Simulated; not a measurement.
# Li2PbMg, r2SCAN: a self-consistent calculation at fixed positions

Program: an electronic-structure code (development build), plane waves with its own PAW datasets. The cell is a crystal's, with a point defect. It was generated, and needn't be a real material.

## Input

Lengths are in Å, energies in eV and positions fractional. Keys for the starting density, mixing and convergence are left out.

```yaml
crystal:
  lattice:
    - [-0.031854, 3.313979, 3.376778]
    - [3.4172, -0.039426, 3.38435]
    - [3.391421, 3.295772, -0.013647]
  atoms:
    - { symbol: Li, position: [0.992556, 0.999102, 0.003732] }
    - { symbol: Pb, position: [0.491405, 0.532871, 0.473011] }
    - { symbol: Mg, position: [0.215202, 0.283516, 0.268313] }
    - { symbol: Li, position: [0.762095, 0.682595, 0.758183] }
kpoints:
  mp_grid: { grid: [5, 5, 5], shift: [0.0, 0.5, 0.0] }
magnetization:
  spin_polarized: false
scf:
  occupations: { method: fermi_dirac }
  lower_state_search: "off"
hamiltonian:
  pseudopotentials: { kind: paw }
  xc: r2scan
basis:
  ecutwfc: 500
```

## Result

- Free energy: -14258.6903 eV per cell, -3564.6726 eV per atom (its zero depends on the PAW datasets)
- Energy extrapolated to zero smearing: -14258.6852 eV per cell
- Valence electrons: 30
- k-points at the start of the run: 63
- Spin: not polarised

Electrons near each atom are the smooth valence density's integral over a sphere (radii in Å: Li 1.40, Pb 1.40, Mg 1.40). The spheres may overlap, only waves up to 11 Å⁻¹ are summed, and the values aren't ionic charges.

| Atom | Electrons |
|---|---|
| Li 1 | 2.55 |
| Pb 2 | 12.26 |
| Mg 3 | 8.96 |
| Li 4 | 2.72 |

Long-wave Fourier components of the smooth valence density, as the integral over the cell of the density times exp(-iG·r), in electrons:

| h k l | d, Å | Re | Im |
|---|---|---|---|
| 0 1 0 | 3.927 | -9.83 | -3.78 |
| 1 0 0 | 3.915 | -5.61 | -5.99 |
| 0 0 1 | 3.887 | -8.10 | -7.34 |
| 1 1 1 | 3.866 | -5.95 | 5.67 |
| 0 1 1 | 3.420 | 1.59 | 1.32 |
| 1 1 0 | 3.387 | 1.03 | -1.93 |
| 1 0 1 | 3.324 | 0.76 | 1.38 |
| 1 0 -1 | 2.409 | 14.8 | 1.51 |
| 1 2 1 | 2.404 | 14.4 | -1.91 |
| 1 -1 0 | 2.404 | 14.3 | 3.37 |
| 0 1 -1 | 2.380 | 14.5 | -1.84 |
| 2 1 1 | 2.365 | 14.9 | 1.56 |
| 1 1 2 | 2.364 | 14.7 | 0.01 |
| 0 2 1 | 2.065 | 1.33 | 5.01 |

This state isn't known to be the ground state.
